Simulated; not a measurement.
# YAs, a composed functional: a self-consistent calculation at fixed positions

Program: an electronic-structure code (development build), plane waves with its own PAW datasets. The cell matches entry 7222977 of the Crystallography Open Database, at 0.983 times its volume per atom.

## Input

Lengths are in Å, energies in eV and positions fractional. Keys for the starting density, mixing and convergence are left out.

```yaml
crystal:
  lattice:
    - [0.0, 2.888869, 2.888869]
    - [2.888869, 0.0, 2.888869]
    - [2.888869, 2.888869, 0.0]
  atoms:
    - { symbol: "Y", position: [0.5, 0.5, 0.5] }
    - { symbol: As, position: [0.0, 0.0, 0.0] }
kpoints:
  mp_grid: { grid: [3, 3, 3], shift: [0, 0, 0] }
magnetization:
  spin_polarized: false
scf:
  occupations: { method: fermi_dirac }
hamiltonian:
  pseudopotentials: { kind: paw }
  xc: { exchange: pbe, correlation: pbe, exx: { coeff: 0.067 } }
basis:
  ecutwfc: 420
```

## Result

The hybrid ran on the mesh above. Its free energy and density were then corrected to a 5×5×5 mesh, by adding the change that a PBE run showed between the two meshes.

- Free energy: -8708.8761 eV per cell, -4354.4380 eV per atom (its zero depends on the PAW datasets)
- Valence electrons: 26
- k-points at the start of the run: 4
- Spin: not polarised

Electrons near each atom are the smooth valence density's integral over a sphere (radii in Å: Y 1.40, As 1.40). The spheres may overlap, only waves up to 11 Å⁻¹ are summed, and the values aren't ionic charges.

| Atom | Electrons |
|---|---|
| Y 1 | 8.84 |
| As 2 | 14.27 |

Long-wave Fourier components of the smooth valence density, as its integral over the cell times exp(-iG·r), in electrons:

| h k l | d, Å | Re | Im |
|---|---|---|---|
| 0 1 0 | 3.336 | 4.98 | 0.00 |
| 1 0 0 | 3.336 | 4.98 | 0.00 |
| 0 0 1 | 3.336 | 4.98 | 0.00 |
| 1 1 1 | 3.336 | 4.98 | 0.00 |
| 0 1 1 | 2.889 | 14.8 | 0.00 |
| 1 0 1 | 2.889 | 14.8 | 0.00 |
| 1 1 0 | 2.889 | 14.8 | 0.00 |
| 1 -1 0 | 2.043 | 10.2 | 0.00 |
| 0 1 -1 | 2.043 | 10.2 | 0.00 |
| 1 0 -1 | 2.043 | 10.2 | 0.00 |
| 1 2 1 | 2.043 | 10.2 | 0.00 |
| 2 1 1 | 2.043 | 10.2 | 0.00 |
| 1 1 2 | 2.043 | 10.2 | 0.00 |
| 0 2 1 | 1.742 | 3.99 | 0.00 |

This state isn't known to be the ground state.
